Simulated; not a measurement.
# LuKSe2, BLYP: a self-consistent calculation at fixed positions

Program: an electronic-structure code (development build), plane waves with its own PAW datasets. The cell is a known structure type with other elements put in, at an estimated volume. It was generated, and needn't be a real material.

## Input

Lengths are in Å, energies in eV and positions fractional. Keys for the starting density, mixing and convergence are left out.

```yaml
crystal:
  lattice:
    - [4.016275, 0.0, 0.0]
    - [-2.008138, 3.478202, 0.0]
    - [-2.008138, 1.159401, 7.414528]
  atoms:
    - { symbol: Lu, position: [0.5, 0.5, 0.5] }
    - { symbol: K, position: [0.0, 0.0, 0.0] }
    - { symbol: Se, position: [0.23369, 0.76631, 0.70107] }
    - { symbol: Se, position: [0.76631, 0.23369, 0.29893] }
kpoints:
  mp_grid: { grid: [5, 5, 3], shift: [0.5, 0.5, 0.5] }
magnetization:
  spin_polarized: false
scf:
  occupations: { method: fermi_dirac }
  lower_state_search: "off"
hamiltonian:
  pseudopotentials: { kind: paw }
  xc: blyp
basis:
  ecutwfc: 420
```

## Result

- Free energy: -27266.5846 eV per cell, -6816.6461 eV per atom (its zero depends on the PAW datasets)
- Energy extrapolated to zero smearing: -27266.5846 eV per cell
- Valence electrons: 66
- k-points at the start of the run: 24
- Spin: not polarised

Electrons near each atom are the smooth valence density's integral over a sphere (radii in Å: Lu 1.40, K 1.40, Se 1.40). The spheres may overlap, only waves up to 11 Å⁻¹ are summed, and the values aren't ionic charges.

| Atom | Electrons |
|---|---|
| Lu 1 | 22.92 |
| K 2 | 7.90 |
| Se 3 | 15.23 |
| Se 4 | 15.23 |

Long-wave Fourier components of the smooth valence density, as its integral over the cell times exp(-iG·r), in electrons:

| h k l | d, Å | Re | Im |
|---|---|---|---|
| 0 0 1 | 7.415 | -24.2 | 0.00 |
| 0 0 2 | 3.707 | 4.74 | 0.00 |
| 1 0 0 | 3.436 | -10.3 | 0.00 |
| 0 1 0 | 3.436 | -10.3 | 0.00 |
| 1 -1 -1 | 3.436 | -10.3 | 0.00 |
| 1 0 -1 | 3.320 | 0.73 | 0.00 |
| 1 -1 0 | 3.320 | 0.74 | 0.00 |
| 0 1 1 | 3.320 | 0.73 | 0.00 |
| 0 1 -1 | 2.949 | 41.9 | 0.00 |
| 1 0 1 | 2.949 | 41.9 | 0.00 |
| 1 -1 -2 | 2.949 | 41.9 | 0.00 |
| 1 0 -2 | 2.740 | -1.52 | 0.00 |
| 1 -1 1 | 2.740 | -1.52 | 0.00 |
| 0 1 2 | 2.740 | -1.52 | 0.00 |

This state isn't known to be the ground state.
